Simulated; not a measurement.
# Ba2Ti2O6, r2SCAN: a self-consistent calculation at fixed positions

Program: an electronic-structure code (development build), plane waves with its own PAW datasets. The cell matches entry 1542140 of the Crystallography Open Database, at 1.005 times its volume per atom.

## Input

Lengths are in Å, energies in eV and positions fractional. Keys for the starting density, mixing and convergence are left out.

```yaml
crystal:
  lattice:
    - [4.00219951, 4.00219951, 0.0]
    - [4.00219951, -4.00219951, 0.0]
    - [0.0, 0.0, 4.00219951]
  atoms:
    - { symbol: Ba, position: [0.0, 0.0, 0.0] }
    - { symbol: Ba, position: [0.5, 0.5, 0.0] }
    - { symbol: Ti, position: [0.0, 0.5, 0.5] }
    - { symbol: Ti, position: [0.5, 0.0, 0.5] }
    - { symbol: O, position: [0.25, 0.75, 0.5] }
    - { symbol: O, position: [0.75, 0.25, 0.5] }
    - { symbol: O, position: [0.25, 0.25, 0.5] }
    - { symbol: O, position: [0.75, 0.75, 0.5] }
    - { symbol: O, position: [0.0, 0.5, 0.0] }
    - { symbol: O, position: [0.5, 0.0, 0.0] }
kpoints:
  mp_grid: { grid: [3, 3, 5], shift: [0.0, 0.0, 0.5] }
magnetization:
  spin_polarized: false
scf:
  occupations: { method: fermi_dirac }
hamiltonian:
  pseudopotentials: { kind: paw }
  xc: r2scan
basis:
  ecutwfc: 500
```

## Result

- Free energy: -20367.5804 eV per cell, -2036.7580 eV per atom (its zero depends on the PAW datasets)
- Energy extrapolated to zero smearing: -20367.5804 eV per cell
- Valence electrons: 80
- k-points at the start of the run: 9
- Spin: not polarised

Electrons near each atom are the smooth valence density's integral over a sphere (radii in Å: Ba 1.40, Ti 1.40, O 0.95). The spheres may overlap, only waves up to 11 Å⁻¹ are summed, and the values aren't ionic charges.

| Atom | Electrons |
|---|---|
| Ba 1 | 7.45 |
| Ba 2 | 7.45 |
| Ti 3 | 11.62 |
| Ti 4 | 11.62 |
| O 5 | 5.74 |
| O 6 | 5.74 |
| O 7 | 5.74 |
| O 8 | 5.74 |
| O 9 | 5.74 |
| O 10 | 5.74 |

Long-wave Fourier components of the smooth valence density, as its integral over the cell times exp(-iG·r), in electrons:

| h k l | d, Å | Re | Im |
|---|---|---|---|
| 0 0 1 | 4.002 | -17.0 | 0.00 |
| 1 1 0 | 4.002 | -17.0 | 0.00 |
| 1 -1 0 | 4.002 | -17.0 | 0.00 |
| 0 2 0 | 2.830 | 10.9 | 0.00 |
| 1 1 1 | 2.830 | 10.9 | 0.00 |
| 1 1 -1 | 2.830 | 10.9 | 0.00 |
| 1 -1 1 | 2.830 | 10.9 | 0.00 |
| 1 -1 -1 | 2.830 | 10.9 | 0.00 |
| 2 0 0 | 2.830 | 10.9 | 0.00 |
| 0 2 1 | 2.311 | 14.2 | 0.00 |
| 0 2 -1 | 2.311 | 14.2 | 0.00 |
| 2 0 1 | 2.311 | 14.2 | 0.00 |
| 2 0 -1 | 2.311 | 14.2 | 0.00 |
| 0 0 2 | 2.001 | 29.7 | 0.00 |

This state isn't known to be the ground state.
